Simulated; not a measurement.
# Sb2Au2Na2, PBE with spin-orbit coupling: a self-consistent calculation at fixed positions

Program: an electronic-structure code (development build), plane waves with its own PAW datasets. The cell is a known structure type with other elements put in, then strained and with its atoms displaced. It was generated, and needn't be a real material.

## Input

Lengths are in Å, energies in eV and positions fractional. Keys for the starting density, mixing and convergence are left out.

```yaml
crystal:
  lattice:
    - [4.286677, -0.05913, 0.003547]
    - [-2.194546, 3.751503, -0.01654]
    - [0.007977, -0.038347, 10.017882]
  atoms:
    - { symbol: Sb, position: [0.381859, 0.669796, 0.241109] }
    - { symbol: Sb, position: [0.659171, 0.375516, 0.744243] }
    - { symbol: Au, position: [0.241202, 0.650638, 0.766995] }
    - { symbol: Au, position: [0.613323, 0.340389, 0.246602] }
    - { symbol: Na, position: [0.957532, 0.049086, 0.988144] }
    - { symbol: Na, position: [0.995847, 0.02192, 0.532132] }
kpoints:
  mp_grid: { grid: [5, 5, 2], shift: [0.5, 0.0, 0.0] }
magnetization:
  noncollinear: true
  spin_orbit: true
scf:
  occupations: { method: fermi_dirac }
hamiltonian:
  pseudopotentials: { kind: paw_fr }
  xc: pbe
basis:
  ecutwfc: 420
```

## Result

- Free energy: -42317.7617 eV per cell, -7052.9603 eV per atom (its zero depends on the PAW datasets)
- Energy extrapolated to zero smearing: -42317.7060 eV per cell
- Valence electrons: 86
- k-points at the start of the run: 26
- Spin: spinor wavefunctions, with every site's spin moment under 0.01 μB

Electrons near each atom are the smooth valence density's integral over a sphere (radii in Å: Sb 1.40, Au 1.40, Na 1.40). The spheres may overlap, only waves up to 11 Å⁻¹ are summed, and the values aren't ionic charges.

| Atom | Electrons |
|---|---|
| Sb 1 | 13.72 |
| Sb 2 | 13.70 |
| Au 3 | 18.31 |
| Au 4 | 18.32 |
| Na 5 | 8.20 |
| Na 6 | 8.19 |

Long-wave Fourier components of the smooth valence density, as its integral over the cell times exp(-iG·r), in electrons:

| h k l | d, Å | Re | Im |
|---|---|---|---|
| 0 0 1 | 10.018 | 2.76 | 2.29 |
| 0 0 2 | 5.009 | -40.5 | -1.44 |
| 1 -1 0 | 3.759 | -5.12 | -1.27 |
| 0 1 0 | 3.721 | -13.9 | -1.86 |
| 1 0 0 | 3.670 | -8.66 | -0.94 |
| 1 -1 1 | 3.525 | -3.41 | -3.05 |
| 1 -1 -1 | 3.513 | -0.97 | 11.2 |
| 0 1 -1 | 3.497 | 4.50 | 1.41 |
| 0 1 1 | 3.479 | -6.71 | -0.48 |
| 1 0 -1 | 3.449 | -6.78 | -14.7 |
| 1 0 1 | 3.443 | 5.89 | 14.2 |
| 0 0 3 | 3.339 | -4.30 | 6.04 |
| 1 -1 2 | 3.014 | 25.1 | 6.72 |
| 1 -1 -2 | 2.999 | 28.3 | 13.5 |

This state isn't known to be the ground state.
